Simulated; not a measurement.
# Pd3Nb3Ce3, a composed functional: a self-consistent calculation at fixed positions

Program: an electronic-structure code (development build), plane waves with its own PAW datasets. The cell is a known structure type with other elements put in, at an estimated volume. It was generated, and needn't be a real material.

## Input

Lengths are in Å, energies in eV and positions fractional. Keys for the starting density, mixing and convergence are left out.

```yaml
crystal:
  lattice:
    - [7.405361, 0.0, 0.0]
    - [-3.70268, 6.413231, 0.0]
    - [0.0, 0.0, 3.743297]
  atoms:
    - { symbol: Pd, position: [0.0, 0.0, 0.5] }
    - { symbol: Nb, position: [0.245, 0.0, 0.0] }
    - { symbol: Nb, position: [0.755, 0.755, 0.0] }
    - { symbol: Nb, position: [0.0, 0.245, 0.0] }
    - { symbol: Pd, position: [0.3333, 0.6667, 0.0] }
    - { symbol: Pd, position: [0.6667, 0.3333, 0.0] }
    - { symbol: Ce, position: [0.585, 0.0, 0.5] }
    - { symbol: Ce, position: [0.415, 0.415, 0.5] }
    - { symbol: Ce, position: [0.0, 0.585, 0.5] }
kpoints:
  mp_grid: { grid: [3, 3, 5], shift: [0.0, 0.0, 0.0] }
magnetization:
  spin_polarized: false
scf:
  occupations: { method: fermi_dirac, width: 0.0352 }
  lower_state_search: "off"
hamiltonian:
  pseudopotentials: { kind: paw }
  xc:
    exchange: { pbe: { weight: 1.0, kappa: 0.65, mu: 0.1985 } }
    correlation: { pbe: { weight: 1.0, beta: 0.0794 } }
basis:
  ecutwfc: 420
```

## Result

- Free energy: -54080.7436 eV per cell, -6008.9715 eV per atom (its zero depends on the PAW datasets)
- Energy extrapolated to zero smearing: -54080.7021 eV per cell
- Valence electrons: 129
- k-points at the start of the run: 12
- Spin: not polarised

Electrons near each atom are the smooth valence density's integral over a sphere (radii in Å: Pd 1.40, Nb 1.40, Ce 1.40). The spheres may overlap, only waves up to 11 Å⁻¹ are summed, and the values aren't ionic charges.

| Atom | Electrons |
|---|---|
| Pd 1 | 17.80 |
| Nb 2 | 11.40 |
| Nb 3 | 11.40 |
| Nb 4 | 11.40 |
| Pd 5 | 17.54 |
| Pd 6 | 17.54 |
| Ce 7 | 9.53 |
| Ce 8 | 9.53 |
| Ce 9 | 9.53 |

Long-wave Fourier components of the smooth valence density, as its integral over the cell times exp(-iG·r), in electrons:

| h k l | d, Å | Re | Im |
|---|---|---|---|
| 0 1 0 | 6.413 | 4.93 | 0.00 |
| 1 0 0 | 6.413 | 4.93 | 0.00 |
| 1 -1 0 | 6.413 | 4.92 | 0.00 |
| 0 0 1 | 3.743 | 19.8 | 0.00 |
| 1 1 0 | 3.703 | 24.7 | -4.21 |
| 1 -2 0 | 3.703 | 24.7 | -4.21 |
| 2 -1 0 | 3.703 | 24.7 | 4.21 |
| 0 1 1 | 3.233 | -13.1 | 0.00 |
| 0 1 -1 | 3.233 | -13.1 | 0.00 |
| 1 0 1 | 3.233 | -13.1 | 0.00 |
| 1 0 -1 | 3.233 | -13.1 | 0.00 |
| 1 -1 1 | 3.233 | -13.1 | 0.00 |
| 1 -1 -1 | 3.233 | -13.1 | 0.00 |
| 0 2 0 | 3.207 | 2.70 | 0.00 |

This state isn't known to be the ground state.
